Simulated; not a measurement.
# NbH2, r2SCAN: a self-consistent calculation at fixed positions

Program: an electronic-structure code (development build), plane waves with its own PAW datasets. The cell is strained, with displaced atoms. It was generated, and needn't be a real material.

## Input

Lengths are in Å, energies in eV and positions fractional. Keys for the starting density, mixing and convergence are left out.

```yaml
crystal:
  lattice:
    - [0.027902, 2.344653, 2.296612]
    - [2.315366, 0.010786, 2.313727]
    - [2.325966, 2.372368, 0.000187]
  atoms:
    - { symbol: Nb, position: [0.01465, 0.999804, 0.007831] }
    - { symbol: H, position: [0.248001, 0.246427, 0.200621] }
    - { symbol: H, position: [0.791146, 0.684959, 0.727915] }
kpoints:
  mp_grid: { grid: [7, 7, 7], shift: [0.0, 0.5, 0.0] }
magnetization:
  spin_polarized: false
scf:
  occupations: { method: fermi_dirac }
  lower_state_search: "off"
hamiltonian:
  pseudopotentials: { kind: paw }
  xc: r2scan
basis:
  ecutwfc: 500
```

## Result

- Free energy: -4596.0878 eV per cell, -1532.0293 eV per atom (its zero depends on the PAW datasets)
- Energy extrapolated to zero smearing: -4596.0727 eV per cell
- Valence electrons: 15
- k-points at the start of the run: 172
- Spin: not polarised

Electrons near each atom are the smooth valence density's integral over a sphere (radii in Å: Nb 1.40, H 0.66). The spheres may overlap, only waves up to 11 Å⁻¹ are summed, and the values aren't ionic charges.

| Atom | Electrons |
|---|---|
| Nb 1 | 11.41 |
| H 2 | 0.75 |
| H 3 | 0.75 |

Long-wave Fourier components of the smooth valence density, as its integral over the cell times exp(-iG·r), in electrons:

| h k l | d, Å | Re | Im |
|---|---|---|---|
| 1 1 1 | 2.695 | 5.81 | -0.87 |
| 0 0 1 | 2.695 | 6.02 | -0.28 |
| 0 1 0 | 2.679 | 5.61 | -0.06 |
| 1 0 0 | 2.652 | 5.93 | -0.55 |
| 1 0 1 | 2.353 | 3.79 | -0.81 |
| 0 1 1 | 2.306 | 3.78 | -0.71 |
| 1 1 0 | 2.305 | 3.66 | -0.54 |
| 1 1 2 | 1.661 | 2.99 | -0.08 |
| 0 1 -1 | 1.653 | 3.06 | 0.12 |
| 2 1 1 | 1.641 | 2.95 | -0.40 |
| 1 2 1 | 1.637 | 2.90 | 0.05 |
| 1 -1 0 | 1.634 | 2.92 | -0.44 |
| 1 0 -1 | 1.624 | 2.93 | -0.33 |
| 1 0 2 | 1.422 | 1.31 | -0.32 |

This state isn't known to be the ground state.
